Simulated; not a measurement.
# PbRb2Cl6, PBE: a self-consistent calculation at fixed positions

Program: an electronic-structure code (development build), plane waves with its own PAW datasets. The cell matches entry 1010179 of the Crystallography Open Database, at 0.978 times its volume per atom.

## Input

Lengths are in Å, energies in eV and positions fractional. Keys for the starting density, mixing and convergence are left out.

```yaml
crystal:
  lattice:
    - [0.0, 5.05949, 5.05949]
    - [5.05949, 0.0, 5.05949]
    - [5.05949, 5.05949, 0.0]
  atoms:
    - { symbol: Pb, position: [0.0, 0.0, 0.0] }
    - { symbol: Rb, position: [0.25, 0.25, 0.25] }
    - { symbol: Rb, position: [0.75, 0.75, 0.75] }
    - { symbol: Cl, position: [0.755, 0.245, 0.245] }
    - { symbol: Cl, position: [0.245, 0.755, 0.245] }
    - { symbol: Cl, position: [0.245, 0.755, 0.755] }
    - { symbol: Cl, position: [0.755, 0.245, 0.755] }
    - { symbol: Cl, position: [0.245, 0.245, 0.755] }
    - { symbol: Cl, position: [0.755, 0.755, 0.245] }
kpoints:
  mp_grid: { grid: [3, 3, 3], shift: [0.0, 0.0, 0.0] }
magnetization:
  spin_polarized: false
scf:
  occupations: { method: fermi_dirac }
  lower_state_search: "off"
hamiltonian:
  pseudopotentials: { kind: paw }
  xc: pbe
basis:
  ecutwfc: 420
```

## Result

- Free energy: -24929.5556 eV per cell, -2769.9506 eV per atom (its zero depends on the PAW datasets)
- Energy extrapolated to zero smearing: -24929.5555 eV per cell
- Valence electrons: 74
- k-points at the start of the run: 4
- Spin: not polarised

Electrons near each atom are the smooth valence density's integral over a sphere (radii in Å: Pb 1.40, Rb 1.40, Cl 1.28). The spheres may overlap, only waves up to 11 Å⁻¹ are summed, and the values aren't ionic charges.

| Atom | Electrons |
|---|---|
| Pb 1 | 12.11 |
| Rb 2 | 7.44 |
| Rb 3 | 7.44 |
| Cl 4 | 6.22 |
| Cl 5 | 6.22 |
| Cl 6 | 6.22 |
| Cl 7 | 6.22 |
| Cl 8 | 6.22 |
| Cl 9 | 6.22 |

Long-wave Fourier components of the smooth valence density, as its integral over the cell times exp(-iG·r), in electrons:

| h k l | d, Å | Re | Im |
|---|---|---|---|
| 0 0 1 | 5.842 | 12.5 | 0.00 |
| 0 1 0 | 5.842 | 12.5 | 0.00 |
| 1 0 0 | 5.842 | 12.5 | 0.00 |
| 1 1 1 | 5.842 | 12.5 | 0.00 |
| 0 1 1 | 5.059 | 8.75 | 0.00 |
| 1 0 1 | 5.059 | 8.75 | 0.00 |
| 1 1 0 | 5.059 | 8.75 | 0.00 |
| 0 1 -1 | 3.578 | 10.0 | 0.00 |
| 1 0 -1 | 3.578 | 10.0 | 0.00 |
| 1 1 2 | 3.578 | 10.0 | 0.00 |
| 1 2 1 | 3.578 | 10.0 | 0.00 |
| 1 -1 0 | 3.578 | 10.0 | 0.00 |
| 2 1 1 | 3.578 | 10.0 | 0.00 |
| 0 1 2 | 3.051 | 7.30 | 0.00 |

This state isn't known to be the ground state.
